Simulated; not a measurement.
# O8La4AuLi, a composed functional: a self-consistent calculation at fixed positions

Program: an electronic-structure code (development build), plane waves with its own PAW datasets. The cell is a slab in vacuum. It was generated, and needn't be a real material.

## Input

Lengths are in Å, energies in eV and positions fractional. Keys for the starting density, mixing and convergence are left out.

```yaml
crystal:
  lattice:
    - [6.849067, 0.0, 0.0]
    - [0.12602, 5.790418, 0.0]
    - [0.0, 0.0, 21.69981565]
  atoms:
    - { symbol: O, position: [0.86297, 0.765562, 0.46068097] }
    - { symbol: O, position: [0.727584, 0.258375, 0.58411394] }
    - { symbol: O, position: [0.714434, 0.766352, 0.58685691] }
    - { symbol: O, position: [0.893829, 0.280778, 0.4496795] }
    - { symbol: La, position: [0.054932, 0.035494, 0.57038549] }
    - { symbol: La, position: [0.547813, 0.99684, 0.48290587] }
    - { symbol: La, position: [0.384177, 0.475252, 0.6082916] }
    - { symbol: La, position: [0.225291, 0.501514, 0.43280202] }
    - { symbol: Au, position: [0.761232, 0.511422, 0.51301223] }
    - { symbol: O, position: [0.305215, 0.745831, 0.51717522] }
    - { symbol: O, position: [0.483161, 0.255791, 0.39650297] }
    - { symbol: O, position: [0.286261, 0.229917, 0.51740725] }
    - { symbol: O, position: [0.484468, 0.76069, 0.3917084] }
    - { symbol: Li, position: [0.012462, 0.006097, 0.39785965] }
kpoints:
  mp_grid: { grid: [3, 3, 1], shift: [0.0, 0.0, 0.0] }
magnetization:
  spin_polarized: false
scf:
  occupations: { method: gaussian, width: 0.0137 }
  lower_state_search: "off"
hamiltonian:
  pseudopotentials: { kind: paw }
  xc: { exchange: { rpbe: 0.44, slater: 0.56 }, correlation: pbesol }
efield:
  axis: 3
  dipole_correction: true
basis:
  ecutwfc: 420
```

## Result

- Free energy: -42156.6987 eV per cell, -3011.1928 eV per atom (its zero depends on the PAW datasets)
- Energy extrapolated to zero smearing: -42156.6968 eV per cell
- Valence electrons: 114
- k-points at the start of the run: 5
- Spin: not polarised

Electrons near each atom are the smooth valence density's integral over a sphere (radii in Å: O 0.95, La 1.40, Au 1.40, Li 1.40). The spheres may overlap, only waves up to 11 Å⁻¹ are summed, and the values aren't ionic charges.

| Atom | Electrons |
|---|---|
| O 1 | 5.54 |
| O 2 | 5.48 |
| O 3 | 5.42 |
| O 4 | 5.49 |
| La 5 | 8.14 |
| La 6 | 8.27 |
| La 7 | 8.09 |
| La 8 | 8.23 |
| Au 9 | 17.94 |
| O 10 | 5.59 |
| O 11 | 5.42 |
| O 12 | 5.65 |
| O 13 | 5.38 |
| Li 14 | 2.45 |

Long-wave Fourier components of the smooth valence density, as the integral over the cell of the density times exp(-iG·r), in electrons:

| h k l | d, Å | Re | Im |
|---|---|---|---|
| 0 0 1 | 21.700 | -103 | 2.13 |
| 0 0 2 | 10.850 | 73.7 | -3.16 |
| 0 0 3 | 7.233 | -38.7 | 3.07 |
| 1 0 0 | 6.847 | -10.6 | 9.66 |
| 1 0 1 | 6.530 | 4.78 | -8.08 |
| 1 0 -1 | 6.530 | 11.0 | -12.4 |
| 1 0 2 | 5.791 | 4.29 | 8.19 |
| 1 0 -2 | 5.791 | -6.73 | 14.3 |
| 0 1 0 | 5.790 | -13.4 | -1.54 |
| 0 1 1 | 5.595 | 13.3 | -0.34 |
| 0 1 -1 | 5.595 | 11.1 | 2.57 |
| 0 0 4 | 5.425 | 9.85 | -2.62 |
| 0 1 2 | 5.108 | -10.8 | 1.63 |
| 0 1 -2 | 5.108 | -7.74 | -1.58 |

This state isn't known to be the ground state.
